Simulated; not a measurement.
# La2Al8Co2, PBE: a self-consistent calculation at fixed positions

Program: an electronic-structure code (development build), plane waves with its own PAW datasets. The cell is strained, with displaced atoms. It was generated, and needn't be a real material.

## Input

Lengths are in Å, energies in eV and positions fractional. Keys for the starting density, mixing and convergence are left out.

```yaml
crystal:
  lattice:
    - [7.821589, -0.055216, 0.083751]
    - [-0.029268, 4.154064, 0.005343]
    - [0.076378, 0.009193, 7.178617]
  atoms:
    - { symbol: La, position: [0.213404, 0.062172, 0.40461] }
    - { symbol: La, position: [0.731147, 0.008208, 0.615877] }
    - { symbol: Al, position: [0.009728, 0.983253, 0.969726] }
    - { symbol: Al, position: [0.472943, 0.012857, 0.003354] }
    - { symbol: Al, position: [0.204355, 0.582162, 0.034971] }
    - { symbol: Al, position: [0.712971, 0.522428, 0.937608] }
    - { symbol: Co, position: [0.242082, 0.001648, 0.791005] }
    - { symbol: Co, position: [0.768919, 0.993577, 0.220603] }
    - { symbol: Al, position: [0.072724, 0.561871, 0.691427] }
    - { symbol: Al, position: [0.42702, 0.499595, 0.673813] }
    - { symbol: Al, position: [0.583133, 0.50379, 0.291774] }
    - { symbol: Al, position: [0.931328, 0.522046, 0.296963] }
kpoints:
  mp_grid: { grid: [3, 4, 3], shift: [0.0, 0.0, 0.0] }
magnetization:
  spin_polarized: false
scf:
  occupations: { method: fermi_dirac }
  lower_state_search: "off"
hamiltonian:
  pseudopotentials: { kind: paw }
  xc: pbe
basis:
  ecutwfc: 420
```

## Result

- Free energy: -27056.1075 eV per cell, -2254.6756 eV per atom (its zero depends on the PAW datasets)
- Energy extrapolated to zero smearing: -27056.0361 eV per cell
- Valence electrons: 80
- k-points at the start of the run: 19
- Spin: not polarised

Electrons near each atom are the smooth valence density's integral over a sphere (radii in Å: La 1.40, Al 1.40, Co 1.39). The spheres may overlap, only waves up to 11 Å⁻¹ are summed, and the values aren't ionic charges.

| Atom | Electrons |
|---|---|
| La 1 | 8.30 |
| La 2 | 8.29 |
| Al 3 | 2.37 |
| Al 4 | 2.03 |
| Al 5 | 2.23 |
| Al 6 | 2.02 |
| Co 7 | 17.05 |
| Co 8 | 16.72 |
| Al 9 | 2.19 |
| Al 10 | 2.05 |
| Al 11 | 2.08 |
| Al 12 | 2.17 |

Long-wave Fourier components of the smooth valence density, as the integral over the cell of the density times exp(-iG·r), in electrons:

| h k l | d, Å | Re | Im |
|---|---|---|---|
| 1 0 0 | 7.820 | 4.03 | -0.35 |
| 0 0 1 | 7.177 | -1.38 | 1.18 |
| 1 0 1 | 5.345 | 22.6 | -3.49 |
| 1 0 -1 | 5.232 | -22.6 | 1.63 |
| 0 1 0 | 4.154 | 36.0 | -0.63 |
| 2 0 0 | 3.910 | -35.9 | -3.14 |
| 1 -1 0 | 3.690 | 4.86 | -0.43 |
| 1 1 0 | 3.647 | 0.89 | 0.37 |
| 0 1 1 | 3.599 | -0.85 | 3.10 |
| 0 1 -1 | 3.591 | 0.01 | 1.70 |
| 0 0 2 | 3.589 | -21.9 | 1.73 |
| 2 0 1 | 3.465 | 5.06 | 1.42 |
| 2 0 -1 | 3.403 | -3.11 | 3.04 |
| 1 -1 1 | 3.292 | 18.6 | -4.84 |

This state isn't known to be the ground state. Spin polarisation was switched off, and a magnetic state may lie much lower.
